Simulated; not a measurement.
# PtSnHf, r2SCAN: a self-consistent calculation at fixed positions

Program: an electronic-structure code (development build), plane waves with its own PAW datasets. The cell matches entry 1522662 of the Crystallography Open Database, at 1.030 times its volume per atom.

## Input

Lengths are in Å, energies in eV and positions fractional. Keys for the starting density, mixing and convergence are left out.

```yaml
crystal:
  lattice:
    - [0.0, 3.18570984, 3.18570984]
    - [3.18570984, 0.0, 3.18570984]
    - [3.18570984, 3.18570984, 0.0]
  atoms:
    - { symbol: Pt, position: [0.5, 0.5, 0.5] }
    - { symbol: Sn, position: [0.0, 0.0, 0.0] }
    - { symbol: Hf, position: [0.25, 0.25, 0.25] }
kpoints:
  mp_grid: { grid: [5, 5, 5], shift: [0.0, 0.0, 0.0] }
magnetization:
  spin_polarized: false
scf:
  occupations: { method: fermi_dirac }
  lower_state_search: "off"
hamiltonian:
  pseudopotentials: { kind: paw }
  xc: r2scan
basis:
  ecutwfc: 500
```

## Result

- Free energy: -34309.3079 eV per cell, -11436.4360 eV per atom (its zero depends on the PAW datasets)
- Energy extrapolated to zero smearing: -34309.2828 eV per cell
- Valence electrons: 58
- k-points at the start of the run: 10
- Spin: not polarised

Electrons near each atom are the smooth valence density's integral over a sphere (radii in Å: Pt 1.40, Sn 1.40, Hf 1.40). The spheres may overlap, only waves up to 11 Å⁻¹ are summed, and the values aren't ionic charges.

| Atom | Electrons |
|---|---|
| Pt 1 | 17.04 |
| Sn 2 | 12.50 |
| Hf 3 | 24.17 |

Long-wave Fourier components of the smooth valence density, as its integral over the cell times exp(-iG·r), in electrons:

| h k l | d, Å | Re | Im |
|---|---|---|---|
| 1 1 1 | 3.679 | -3.24 | 19.5 |
| 0 0 1 | 3.679 | -3.24 | -19.5 |
| 0 1 0 | 3.679 | -3.24 | -19.5 |
| 1 0 0 | 3.679 | -3.24 | -19.5 |
| 0 1 1 | 3.186 | 1.99 | 0.00 |
| 1 0 1 | 3.186 | 1.99 | 0.00 |
| 1 1 0 | 3.186 | 1.99 | 0.00 |
| 1 2 1 | 2.253 | 27.6 | 0.00 |
| 2 1 1 | 2.253 | 27.6 | 0.00 |
| 0 1 -1 | 2.253 | 27.6 | 0.00 |
| 1 0 -1 | 2.253 | 27.6 | 0.00 |
| 1 1 2 | 2.253 | 27.6 | 0.00 |
| 1 -1 0 | 2.253 | 27.6 | 0.00 |
| 2 2 1 | 1.921 | -0.97 | -11.5 |

This state isn't known to be the ground state.
